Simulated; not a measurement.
# Cl2B2N2H10, BLYP: a self-consistent calculation at fixed positions

Program: an electronic-structure code (development build), plane waves with its own PAW datasets. The cell is strained, with displaced atoms. It was generated, and needn't be a real material.

## Input

Lengths are in Å, energies in eV and positions fractional. Keys for the starting density, mixing and convergence are left out.

```yaml
crystal:
  lattice:
    - [3.264484, 2.839131, -0.034211]
    - [3.262548, -2.83694, -0.007859]
    - [0.05204, 0.036888, -8.090709]
  atoms:
    - { symbol: Cl, position: [0.641677, 0.374143, 0.145248] }
    - { symbol: Cl, position: [0.337157, 0.636933, 0.651976] }
    - { symbol: B, position: [0.877046, 0.1187, 0.984969] }
    - { symbol: B, position: [0.158545, 0.861623, 0.477108] }
    - { symbol: "N", position: [0.092601, 0.892811, 0.050622] }
    - { symbol: "N", position: [0.88464, 0.107861, 0.539891] }
    - { symbol: H, position: [0.981575, 0.299373, 0.910121] }
    - { symbol: H, position: [0.033289, 0.657947, 0.403188] }
    - { symbol: H, position: [0.682134, 0.011666, 0.897164] }
    - { symbol: H, position: [0.324757, 0.97434, 0.423252] }
    - { symbol: H, position: [0.224146, 0.80019, 0.943426] }
    - { symbol: H, position: [0.801597, 0.199379, 0.450436] }
    - { symbol: H, position: [0.995362, 0.765244, 0.11626] }
    - { symbol: H, position: [0.978417, 0.246471, 0.622378] }
    - { symbol: H, position: [0.257975, 0.965607, 0.109286] }
    - { symbol: H, position: [0.722212, 0.996034, 0.619715] }
kpoints:
  mp_grid: { grid: [4, 4, 3], shift: [0.5, 0.5, 0.5] }
magnetization:
  spin_polarized: false
scf:
  occupations: { method: methfessel_paxton, width: 0.0154 }
  lower_state_search: "off"
hamiltonian:
  pseudopotentials: { kind: paw }
  xc: blyp
basis:
  ecutwfc: 420
```

## Result

- Free energy: -3415.6672 eV per cell, -213.4792 eV per atom (its zero depends on the PAW datasets)
- Energy extrapolated to zero smearing: -3415.6672 eV per cell
- Valence electrons: 40
- k-points at the start of the run: 24
- Spin: not polarised

Electrons near each atom are the smooth valence density's integral over a sphere (radii in Å: Cl 1.28, B 1.15, N 1.02, H 0.66). The spheres may overlap, only waves up to 11 Å⁻¹ are summed, and the values aren't ionic charges.

| Atom | Electrons |
|---|---|
| Cl 1 | 6.33 |
| Cl 2 | 6.37 |
| B 3 | 4.28 |
| B 4 | 3.95 |
| N 5 | 5.92 |
| N 6 | 5.69 |
| H 7 | 0.88 |
| H 8 | 0.78 |
| H 9 | 0.79 |
| H 10 | 0.98 |
| H 11 | 0.84 |
| H 12 | 1.25 |
| H 13 | 1.20 |
| H 14 | 0.94 |
| H 15 | 1.08 |
| H 16 | 0.80 |

Long-wave Fourier components of the smooth valence density, as its integral over the cell times exp(-iG·r), in electrons:

| h k l | d, Å | Re | Im |
|---|---|---|---|
| 0 0 1 | 8.090 | 0.13 | -0.08 |
| 1 0 0 | 4.284 | 5.86 | -0.16 |
| 0 1 0 | 4.282 | 5.27 | 0.49 |
| 0 0 2 | 4.045 | 10.5 | -11.3 |
| 1 0 1 | 3.810 | 3.11 | 1.82 |
| 0 1 1 | 3.787 | -2.16 | -0.93 |
| 0 1 -1 | 3.782 | 2.15 | -1.21 |
| 1 0 -1 | 3.762 | -2.47 | 1.94 |
| 1 1 0 | 3.263 | 18.4 | 0.45 |
| 1 1 1 | 3.040 | -0.34 | -0.56 |
| 1 1 -1 | 3.013 | 0.86 | 0.00 |
| 1 0 2 | 2.964 | 7.90 | 1.69 |
| 0 1 2 | 2.942 | 8.72 | 1.60 |
| 0 1 -2 | 2.938 | 8.06 | -2.29 |

This state isn't known to be the ground state.
